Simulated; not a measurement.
# Au4Cu8, PBE with spin-orbit coupling: a self-consistent calculation at fixed positions

Program: an electronic-structure code (development build), plane waves with its own PAW datasets. The cell is a known structure type with other elements put in, then strained and with its atoms displaced. It was generated, and needn't be a real material.

## Input

Lengths are in Å, energies in eV and positions fractional. Keys for the starting density, mixing and convergence are left out.

```yaml
crystal:
  lattice:
    - [6.886175, -0.08375, 0.11682]
    - [-0.042162, 3.510069, 0.091003]
    - [2.397515, 0.143338, 6.607143]
  atoms:
    - { symbol: Au, position: [0.620997, 0.494161, 0.131929] }
    - { symbol: Au, position: [0.124462, 0.499854, 0.62612] }
    - { symbol: Au, position: [0.370058, 0.003756, 0.86822] }
    - { symbol: Au, position: [0.85635, 0.003756, 0.352753] }
    - { symbol: Cu, position: [0.336946, 0.980713, 0.582714] }
    - { symbol: Cu, position: [0.879956, 0.046385, 0.057264] }
    - { symbol: Cu, position: [0.857733, 0.061864, 0.674543] }
    - { symbol: Cu, position: [0.395541, 0.95638, 0.172963] }
    - { symbol: Cu, position: [0.617105, 0.418427, 0.424538] }
    - { symbol: Cu, position: [0.135638, 0.603832, 0.912855] }
    - { symbol: Cu, position: [0.11615, 0.565563, 0.312858] }
    - { symbol: Cu, position: [0.608789, 0.470351, 0.824889] }
kpoints:
  mp_grid: { grid: [3, 5, 3], shift: [0.5, 0.0, 0.5] }
magnetization:
  noncollinear: true
  spin_orbit: true
scf:
  occupations: { method: fermi_dirac }
hamiltonian:
  pseudopotentials: { kind: paw_fr }
  xc: pbe
basis:
  ecutwfc: 420
```

## Result

- Free energy: -105735.1590 eV per cell, -8811.2632 eV per atom (its zero depends on the PAW datasets)
- Energy extrapolated to zero smearing: -105735.1067 eV per cell
- Valence electrons: 228
- k-points at the start of the run: 23
- Spin: spinor wavefunctions, with every site's spin moment under 0.01 μB

Electrons near each atom are the smooth valence density's integral over a sphere (radii in Å: Au 1.40, Cu 1.40). The spheres may overlap, only waves up to 11 Å⁻¹ are summed, and the values aren't ionic charges.

| Atom | Electrons |
|---|---|
| Au 1 | 18.68 |
| Au 2 | 18.69 |
| Au 3 | 18.85 |
| Au 4 | 18.66 |
| Cu 5 | 19.77 |
| Cu 6 | 19.60 |
| Cu 7 | 19.04 |
| Cu 8 | 19.35 |
| Cu 9 | 19.67 |
| Cu 10 | 19.93 |
| Cu 11 | 19.04 |
| Cu 12 | 19.30 |

Long-wave Fourier components of the smooth valence density, as its integral over the cell times exp(-iG·r), in electrons:

| h k l | d, Å | Re | Im |
|---|---|---|---|
| 0 0 1 | 6.559 | 2.77 | 1.74 |
| 1 0 0 | 6.429 | -2.59 | -1.39 |
| 1 0 1 | 5.730 | 5.98 | 2.18 |
| 1 0 -1 | 3.940 | -22.6 | -0.64 |
| 0 1 0 | 3.506 | 4.26 | -0.23 |
| 1 0 2 | 3.466 | 0.19 | -1.88 |
| 2 0 1 | 3.409 | 8.59 | -5.69 |
| 0 0 2 | 3.279 | -7.99 | 0.46 |
| 2 0 0 | 3.215 | -4.14 | -2.30 |
| 0 1 1 | 3.162 | 7.97 | 10.0 |
| 1 -1 0 | 3.132 | -26.7 | -7.44 |
| 0 1 -1 | 3.026 | -3.53 | 8.36 |
| 1 1 0 | 3.026 | 30.9 | 7.42 |
| 1 1 1 | 3.003 | 7.37 | -9.05 |

This state isn't known to be the ground state.
